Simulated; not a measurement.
# CoGa2S4, LDA +U with spin-orbit coupling: a self-consistent calculation at fixed positions

Program: an electronic-structure code (development build), plane waves with its own PAW datasets. The cell is a known structure type with other elements put in, at an estimated volume. It was generated, and needn't be a real material.

## Input

Lengths are in Å, energies in eV and positions fractional. Keys for the starting density, mixing and convergence are left out.

```yaml
crystal:
  lattice:
    - [3.683739, 0.0, 0.0]
    - [-1.841869, 3.190215, 0.0]
    - [0.0, 0.0, 12.15412]
  atoms:
    - { symbol: Co, position: [0.0, 0.0, 0.5], spin: 3, spin_axis: [-0.93293, -0.22742, -0.27914] }
    - { symbol: Ga, position: [0.3333, 0.6667, 0.2092] }
    - { symbol: Ga, position: [0.6667, 0.3333, 0.7908] }
    - { symbol: S, position: [0.3333, 0.6667, 0.8694] }
    - { symbol: S, position: [0.6667, 0.3333, 0.1306] }
    - { symbol: S, position: [0.3333, 0.6667, 0.3927] }
    - { symbol: S, position: [0.6667, 0.3333, 0.6073] }
kpoints:
  mp_grid: { grid: [6, 6, 2], shift: [0.0, 0.0, 0.0] }
magnetization:
  noncollinear: true
  spin_orbit: true
scf:
  occupations: { method: fermi_dirac }
hamiltonian:
  pseudopotentials: { kind: paw_fr }
  xc: lda
  hubbard:
    projectors: all-electron-ortho-atomic
    sites: [{ species: Co, l: d, u_eff: 4.49 }]
basis:
  ecutwfc: 420
```

## Result

- Free energy: -15956.7787 eV per cell, -2279.5398 eV per atom (its zero depends on the PAW datasets)
- Energy extrapolated to zero smearing: -15956.7747 eV per cell
- Valence electrons: 67
- k-points at the start of the run: 40
- Spin: spinor wavefunctions
- Total spin moment of the cell: about (-0.1, 0.1, -3.0) μB

Electrons near each atom are the smooth valence density's integral over a sphere (radii in Å: Co 1.39, Ga 1.40, S 1.32). The spheres may overlap, only waves up to 11 Å⁻¹ are summed, and the values aren't ionic charges. The spin moments are the program's own, under a smooth weight round each atom that overlaps its neighbours', so an atom can show some of a neighbour's spin and they needn't add up to the total.

| Atom | Electrons | Spin moment (x, y, z), μB |
|---|---|---|
| Co 1 | 16.22 | -0.06, 0.10, -2.40 |
| Ga 2 | 12.32 | 0.00, 0.00, -0.02 |
| Ga 3 | 12.32 | 0.00, 0.00, -0.02 |
| S 4 | 5.34 | 0.00, 0.00, -0.01 |
| S 5 | 5.34 | 0.00, 0.00, -0.01 |
| S 6 | 5.40 | 0.00, 0.01, -0.14 |
| S 7 | 5.40 | 0.00, 0.01, -0.14 |

Eigenvalues of the Hubbard occupation matrices (spin and orbital together):

- Co 1 3d: 0.04 0.23 0.23 0.98 0.98 0.99 0.99 0.99 1.00 1.00

Long-wave Fourier components of the smooth valence density, as its integral over the cell times exp(-iG·r), in electrons:

| h k l | d, Å | Re | Im |
|---|---|---|---|
| 0 0 1 | 12.154 | -11.4 | 0.00 |
| 0 0 2 | 6.077 | -3.12 | 0.00 |
| 0 0 3 | 4.051 | -30.7 | 0.00 |
| 0 1 0 | 3.190 | -2.31 | 0.00 |
| 1 0 0 | 3.190 | -2.31 | 0.00 |
| 1 -1 0 | 3.190 | -2.33 | 0.00 |
| 0 1 1 | 3.086 | 0.06 | 0.00 |
| 0 1 -1 | 3.086 | -29.5 | 0.00 |
| 1 0 1 | 3.086 | -29.5 | 0.00 |
| 1 0 -1 | 3.086 | 0.07 | 0.00 |
| 1 -1 1 | 3.086 | 0.06 | 0.00 |
| 1 -1 -1 | 3.086 | -29.5 | 0.00 |
| 0 0 4 | 3.038 | 11.8 | 0.00 |
| 0 1 2 | 2.825 | 18.8 | 0.00 |

This state isn't known to be the ground state.
